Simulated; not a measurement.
# ZnWO6Sr2, r2SCAN: a self-consistent calculation at fixed positions

Program: an electronic-structure code (development build), plane waves with its own PAW datasets. The cell is disordered. It was generated, and needn't be a real material.

## Input

Lengths are in Å, energies in eV and positions fractional. Keys for the starting density, mixing and convergence are left out.

```yaml
crystal:
  lattice:
    - [4.615226, -1.1759, 0.636737]
    - [0.16615, 5.373479, -0.319917]
    - [-0.079186, 0.002602, 5.42987]
  atoms:
    - { symbol: Zn, position: [0.149038, 0.709991, 0.256856] }
    - { symbol: W, position: [0.211185, 0.609647, 0.719347] }
    - { symbol: O, position: [0.652045, 0.814919, 0.461637] }
    - { symbol: O, position: [0.050833, 0.041058, 0.416317] }
    - { symbol: O, position: [0.26221, 0.394799, 0.073479] }
    - { symbol: O, position: [0.698244, 0.422057, 0.815296] }
    - { symbol: O, position: [0.293184, 0.205401, 0.760095] }
    - { symbol: O, position: [0.905592, 0.21723, 0.674449] }
    - { symbol: Sr, position: [0.61899, 0.34719, 0.364271] }
    - { symbol: Sr, position: [0.74336, 0.872294, 0.986626] }
kpoints:
  mp_grid: { grid: [4, 4, 4], shift: [0.0, 0.0, 0.0] }
magnetization:
  spin_polarized: false
scf:
  occupations: { method: gaussian, width: 0.1095 }
  lower_state_search: "off"
hamiltonian:
  pseudopotentials: { kind: paw }
  xc: r2scan
total_charge: 1
basis:
  ecutwfc: 500
```

## Result

- Free energy: -24240.7644 eV per cell, -2424.0764 eV per atom (its zero depends on the PAW datasets)
- Energy extrapolated to zero smearing: -24240.7462 eV per cell
- Valence electrons: 81
- k-points at the start of the run: 36
- Spin: not polarised

Electrons near each atom are the smooth valence density's integral over a sphere (radii in Å: Zn 1.40, W 1.40, O 0.95, Sr 1.40). The spheres may overlap, only waves up to 11 Å⁻¹ are summed, and the values aren't ionic charges.

| Atom | Electrons |
|---|---|
| Zn 1 | 11.37 |
| W 2 | 11.86 |
| O 3 | 5.46 |
| O 4 | 5.42 |
| O 5 | 5.45 |
| O 6 | 5.47 |
| O 7 | 5.36 |
| O 8 | 5.43 |
| Sr 9 | 8.08 |
| Sr 10 | 8.07 |

Long-wave Fourier components of the smooth valence density, as its integral over the cell times exp(-iG·r), in electrons:

| h k l | d, Å | Re | Im |
|---|---|---|---|
| 0 0 1 | 5.389 | -5.27 | 4.09 |
| 0 1 0 | 5.248 | -9.24 | 3.47 |
| 1 0 0 | 4.657 | 5.94 | -6.35 |
| 1 -1 0 | 3.933 | -0.14 | 5.05 |
| 0 1 -1 | 3.825 | -13.7 | 5.28 |
| 1 0 1 | 3.729 | -2.79 | -2.57 |
| 0 1 1 | 3.697 | 5.67 | -3.62 |
| 1 -1 1 | 3.370 | -4.11 | 1.83 |
| 1 0 -1 | 3.349 | -0.85 | -0.67 |
| 1 1 0 | 3.159 | 8.65 | 12.0 |
| 1 -1 -1 | 3.014 | 8.48 | 1.09 |
| 1 1 1 | 2.790 | -1.79 | 2.62 |
| 0 0 2 | 2.695 | -10.9 | 5.58 |
| 1 1 -1 | 2.665 | -13.5 | 10.6 |

This state isn't known to be the ground state.
